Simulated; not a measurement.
# Cs2Ni2Br6, a composed functional: a self-consistent calculation at fixed positions

Program: an electronic-structure code (development build), plane waves with its own PAW datasets. The cell is strained, with displaced atoms. It was generated, and needn't be a real material. It carries a charge of +1 e.

## Input

Lengths are in Å, energies in eV and positions fractional. Keys for the starting density, mixing and convergence are left out.

```yaml
crystal:
  lattice:
    - [7.224465, 0.039904, 0.096656]
    - [-3.577674, 6.230354, -0.106111]
    - [0.080672, -0.055689, 6.173355]
  atoms:
    - { symbol: Cs, position: [0.338668, 0.668093, 0.749287] }
    - { symbol: Cs, position: [0.690424, 0.346312, 0.220617] }
    - { symbol: Ni, position: [0.008792, 0.009213, 0.009056] }
    - { symbol: Ni, position: [0.976418, 0.983841, 0.499527] }
    - { symbol: Br, position: [0.145318, 0.291261, 0.247854] }
    - { symbol: Br, position: [0.836782, 0.150102, 0.74709] }
    - { symbol: Br, position: [0.674868, 0.819808, 0.230045] }
    - { symbol: Br, position: [0.855383, 0.676406, 0.723596] }
    - { symbol: Br, position: [0.162344, 0.853942, 0.216536] }
    - { symbol: Br, position: [0.333028, 0.160521, 0.7535] }
kpoints:
  mp_grid: { grid: [3, 3, 3], shift: [0.0, 0.0, 0.5] }
magnetization:
  spin_polarized: false
scf:
  occupations: { method: fermi_dirac }
  lower_state_search: "off"
hamiltonian:
  pseudopotentials: { kind: paw }
  xc: { exchange: { slater: 0.11, rpw86: 0.89 }, correlation: lyp }
total_charge: 1
basis:
  ecutwfc: 420
```

## Result

- Free energy: -39899.5248 eV per cell, -3989.9525 eV per atom (its zero depends on the PAW datasets)
- Energy extrapolated to zero smearing: -39899.3327 eV per cell
- Valence electrons: 95
- k-points at the start of the run: 14
- Spin: not polarised

Electrons near each atom are the smooth valence density's integral over a sphere (radii in Å: Cs 1.40, Ni 1.38, Br 1.40). The spheres may overlap, only waves up to 11 Å⁻¹ are summed, and the values aren't ionic charges.

| Atom | Electrons |
|---|---|
| Cs 1 | 6.64 |
| Cs 2 | 6.66 |
| Ni 3 | 17.57 |
| Ni 4 | 17.42 |
| Br 5 | 6.12 |
| Br 6 | 6.05 |
| Br 7 | 6.06 |
| Br 8 | 6.04 |
| Br 9 | 6.07 |
| Br 10 | 6.00 |

Long-wave Fourier components of the smooth valence density, as the integral over the cell of the density times exp(-iG·r), in electrons:

| h k l | d, Å | Re | Im |
|---|---|---|---|
| 1 0 0 | 6.284 | 34.4 | 2.24 |
| 0 1 0 | 6.249 | 34.2 | 0.89 |
| 1 -1 0 | 6.223 | 34.1 | -0.12 |
| 0 0 1 | 6.171 | 2.21 | -0.74 |
| 1 -1 1 | 4.454 | -2.54 | -3.58 |
| 1 0 1 | 4.434 | 1.71 | -5.39 |
| 0 1 -1 | 4.432 | 2.58 | -1.79 |
| 1 0 -1 | 4.373 | -2.71 | -1.35 |
| 0 1 1 | 4.351 | -1.21 | -3.68 |
| 1 -1 -1 | 4.313 | 0.99 | 0.84 |
| 1 1 0 | 3.627 | 29.3 | -0.23 |
| 2 -1 0 | 3.611 | 29.2 | 0.88 |
| 1 -2 0 | 3.591 | 29.9 | 0.31 |
| 2 -1 1 | 3.154 | -1.12 | -4.45 |

This state isn't known to be the ground state. Spin polarisation was switched off, and a magnetic state may lie much lower.
